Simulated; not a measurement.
# Pt3Er3Ge3, revPBE: a self-consistent calculation at fixed positions

Program: an electronic-structure code (development build), plane waves with its own PAW datasets. The cell is a known structure type with other elements put in, then strained and with its atoms displaced. It was generated, and needn't be a real material.

## Input

Lengths are in Å, energies in eV and positions fractional. Keys for the starting density, mixing and convergence are left out.

```yaml
crystal:
  lattice:
    - [7.167439, -0.02162, -0.066831]
    - [-3.602443, 6.464914, 0.106971]
    - [-0.033464, 0.042529, 3.542953]
  atoms:
    - { symbol: Pt, position: [0.345448, 0.672879, 0.962721] }
    - { symbol: Pt, position: [0.688674, 0.349628, 0.02913] }
    - { symbol: Er, position: [0.568678, 0.97757, 0.478845] }
    - { symbol: Er, position: [0.416175, 0.400717, 0.502669] }
    - { symbol: Er, position: [0.988982, 0.583956, 0.506447] }
    - { symbol: Pt, position: [0.99455, 0.001478, 0.449337] }
    - { symbol: Ge, position: [0.24319, 0.983244, 0.970378] }
    - { symbol: Ge, position: [0.777719, 0.773359, 0.023061] }
    - { symbol: Ge, position: [0.997851, 0.238631, 0.981081] }
kpoints:
  mp_grid: { grid: [3, 3, 5], shift: [0.5, 0.5, 0.5] }
magnetization:
  spin_polarized: false
scf:
  occupations: { method: fermi_dirac }
  lower_state_search: "off"
hamiltonian:
  pseudopotentials: { kind: paw }
  xc: revpbe
basis:
  ecutwfc: 420
```

## Result

- Free energy: -86785.0133 eV per cell, -9642.7793 eV per atom (its zero depends on the PAW datasets)
- Energy extrapolated to zero smearing: -86784.2155 eV per cell
- Valence electrons: 162
- k-points at the start of the run: 23
- Spin: not polarised

Electrons near each atom are the smooth valence density's integral over a sphere (radii in Å: Pt 1.40, Er 1.40, Ge 1.40). The spheres may overlap, only waves up to 11 Å⁻¹ are summed, and the values aren't ionic charges.

| Atom | Electrons |
|---|---|
| Pt 1 | 17.15 |
| Pt 2 | 17.17 |
| Er 3 | 20.25 |
| Er 4 | 20.17 |
| Er 5 | 20.29 |
| Pt 6 | 17.51 |
| Ge 7 | 13.10 |
| Ge 8 | 13.31 |
| Ge 9 | 13.16 |

Long-wave Fourier components of the smooth valence density, as its integral over the cell times exp(-iG·r), in electrons:

| h k l | d, Å | Re | Im |
|---|---|---|---|
| 0 1 0 | 6.453 | 0.98 | 3.47 |
| 1 -1 0 | 6.280 | -0.68 | -1.38 |
| 1 0 0 | 6.250 | 1.04 | 1.85 |
| 1 -2 0 | 3.697 | 9.59 | 18.1 |
| 1 1 0 | 3.679 | 6.47 | 4.75 |
| 2 -1 0 | 3.583 | 10.7 | -11.8 |
| 0 0 1 | 3.542 | -4.11 | -2.80 |
| 0 2 0 | 3.226 | 18.6 | 10.3 |
| 2 -2 0 | 3.140 | 16.5 | 1.08 |
| 0 1 1 | 3.136 | -1.80 | -3.73 |
| 2 0 0 | 3.125 | 21.6 | 9.99 |
| 1 -1 -1 | 3.122 | -0.22 | 5.22 |
| 1 0 -1 | 3.088 | -5.98 | 2.23 |
| 1 0 1 | 3.075 | 10.6 | 0.14 |

This state isn't known to be the ground state.
